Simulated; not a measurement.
# V2Rb2Br5, PBE: a self-consistent calculation at fixed positions

Program: an electronic-structure code (development build), plane waves with its own PAW datasets. The cell is a crystal's, with a point defect. It was generated, and needn't be a real material.

## Input

Lengths are in Å, energies in eV and positions fractional. Keys for the starting density, mixing and convergence are left out.

```yaml
crystal:
  lattice:
    - [7.074915, -0.149773, 0.047032]
    - [-3.667165, 6.672979, -0.003818]
    - [0.03987, 0.019282, 6.346704]
  atoms:
    - { symbol: V, position: [0.005384, 0.006558, 0.999761] }
    - { symbol: V, position: [0.003445, 0.99087, 0.50347] }
    - { symbol: Rb, position: [0.313926, 0.662687, 0.747819] }
    - { symbol: Rb, position: [0.670496, 0.34755, 0.248385] }
    - { symbol: Br, position: [0.811822, 0.151957, 0.727467] }
    - { symbol: Br, position: [0.676961, 0.8155, 0.255668] }
    - { symbol: Br, position: [0.837526, 0.675425, 0.741188] }
    - { symbol: Br, position: [0.179147, 0.835381, 0.23193] }
    - { symbol: Br, position: [0.326716, 0.171667, 0.745228] }
kpoints:
  mp_grid: { grid: [3, 3, 3], shift: [0.5, 0.5, 0.5] }
magnetization:
  spin_polarized: false
scf:
  occupations: { method: gaussian, width: 0.2405 }
  lower_state_search: "off"
hamiltonian:
  pseudopotentials: { kind: paw }
  xc: pbe
basis:
  ecutwfc: 420
```

## Result

- Free energy: -26282.0577 eV per cell, -2920.2286 eV per atom (its zero depends on the PAW datasets)
- Energy extrapolated to zero smearing: -26281.7941 eV per cell
- Valence electrons: 79
- k-points at the start of the run: 14
- Spin: not polarised

Electrons near each atom are the smooth valence density's integral over a sphere (radii in Å: V 1.40, Rb 1.40, Br 1.40). The spheres may overlap, only waves up to 11 Å⁻¹ are summed, and the values aren't ionic charges.

| Atom | Electrons |
|---|---|
| V 1 | 11.87 |
| V 2 | 11.94 |
| Rb 3 | 7.44 |
| Rb 4 | 7.43 |
| Br 5 | 6.10 |
| Br 6 | 6.14 |
| Br 7 | 6.13 |
| Br 8 | 6.11 |
| Br 9 | 6.16 |

Long-wave Fourier components of the smooth valence density, as its integral over the cell times exp(-iG·r), in electrons:

| h k l | d, Å | Re | Im |
|---|---|---|---|
| 0 1 0 | 6.594 | 24.1 | 6.13 |
| 0 0 1 | 6.346 | -0.89 | 5.96 |
| 1 -1 0 | 6.340 | 19.4 | -6.62 |
| 1 0 0 | 6.128 | 19.1 | 4.11 |
| 0 1 1 | 4.587 | 1.97 | -1.39 |
| 0 1 -1 | 4.558 | -2.18 | 0.60 |
| 1 -1 1 | 4.505 | -6.80 | 1.49 |
| 1 -1 -1 | 4.466 | 6.34 | -1.55 |
| 1 0 1 | 4.440 | 6.53 | 1.48 |
| 1 0 -1 | 4.377 | -6.52 | -4.16 |
| 1 -2 0 | 3.804 | 25.3 | -0.21 |
| 1 1 0 | 3.667 | 24.9 | 0.34 |
| 2 -1 0 | 3.535 | 17.4 | 0.44 |
| 0 2 0 | 3.297 | 5.10 | -2.78 |

This state isn't known to be the ground state.
